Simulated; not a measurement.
# Ag2Cd4Ga2S8, r2SCAN: a self-consistent calculation at fixed positions

Program: an electronic-structure code (development build), plane waves with its own PAW datasets. The cell is a known structure type with other elements put in, at an estimated volume, with no exact symmetry. It was generated, and needn't be a real material.

## Input

Lengths are in Å, energies in eV and positions fractional. Keys for the starting density, mixing and convergence are left out.

```yaml
crystal:
  lattice:
    - [8.55063511, 0.13597366, -0.05889452]
    - [0.11592573, 6.75749122, -0.17628463]
    - [-0.04776519, -0.16769829, 6.83426638]
  atoms:
    - { symbol: Ag, position: [0.000381, 0.373862, 0.485649] }
    - { symbol: Ag, position: [0.49561, 0.66855, 0.972366] }
    - { symbol: Cd, position: [0.23582, 0.810534, 0.514704] }
    - { symbol: Cd, position: [0.245497, 0.190939, 0.012075] }
    - { symbol: Cd, position: [0.726414, 0.820308, 0.505994] }
    - { symbol: Cd, position: [0.728699, 0.196923, 0.062764] }
    - { symbol: Ga, position: [0.497858, 0.325144, 0.521826] }
    - { symbol: Ga, position: [0.009451, 0.683935, 0.023415] }
    - { symbol: S, position: [0.255544, 0.168968, 0.398038] }
    - { symbol: S, position: [0.250781, 0.836651, 0.90554] }
    - { symbol: S, position: [0.752258, 0.196675, 0.393882] }
    - { symbol: S, position: [0.7443, 0.84348, 0.892581] }
    - { symbol: S, position: [0.981275, 0.675222, 0.341522] }
    - { symbol: S, position: [0.501549, 0.338803, 0.843823] }
    - { symbol: S, position: [0.514032, 0.64564, 0.385486] }
    - { symbol: S, position: [0.001451, 0.34075, 0.890014] }
kpoints:
  mp_grid: { grid: [2, 3, 3], shift: [0.0, 0.5, 0.5] }
magnetization:
  spin_polarized: false
scf:
  occupations: { method: fermi_dirac }
  lower_state_search: "off"
hamiltonian:
  pseudopotentials: { kind: paw }
  xc: r2scan
basis:
  ecutwfc: 500
```

## Result

- Free energy: -63116.5822 eV per cell, -3944.7864 eV per atom (its zero depends on the PAW datasets)
- Energy extrapolated to zero smearing: -63116.5821 eV per cell
- Valence electrons: 192
- k-points at the start of the run: 10
- Spin: not polarised

Electrons near each atom are the smooth valence density's integral over a sphere (radii in Å: Ag 1.40, Cd 1.40, Ga 1.40, S 1.32). The spheres may overlap, only waves up to 11 Å⁻¹ are summed, and the values aren't ionic charges.

| Atom | Electrons |
|---|---|
| Ag 1 | 18.12 |
| Ag 2 | 18.16 |
| Cd 3 | 18.58 |
| Cd 4 | 18.72 |
| Cd 5 | 18.74 |
| Cd 6 | 18.77 |
| Ga 7 | 12.03 |
| Ga 8 | 11.93 |
| S 9 | 5.29 |
| S 10 | 5.38 |
| S 11 | 5.44 |
| S 12 | 5.27 |
| S 13 | 5.51 |
| S 14 | 5.47 |
| S 15 | 5.38 |
| S 16 | 5.29 |

Long-wave Fourier components of the smooth valence density, as the integral over the cell of the density times exp(-iG·r), in electrons:

| h k l | d, Å | Re | Im |
|---|---|---|---|
| 1 0 0 | 8.546 | -3.44 | -0.55 |
| 0 0 1 | 6.827 | -1.23 | -4.94 |
| 0 1 0 | 6.748 | -4.98 | 1.53 |
| 1 1 0 | 5.382 | -2.45 | -4.99 |
| 1 0 -1 | 5.367 | -15.9 | 5.37 |
| 1 0 1 | 5.302 | -2.45 | -11.4 |
| 1 -1 0 | 5.215 | -4.50 | 4.50 |
| 0 1 -1 | 4.925 | 10.9 | -12.2 |
| 0 1 1 | 4.683 | -5.34 | -15.0 |
| 1 1 -1 | 4.329 | 4.50 | -1.26 |
| 2 0 0 | 4.273 | -11.5 | -12.7 |
| 1 -1 1 | 4.208 | 6.11 | 7.39 |
| 1 1 1 | 4.131 | 11.1 | -0.52 |
| 1 -1 -1 | 4.083 | 9.11 | -8.15 |

This state isn't known to be the ground state.
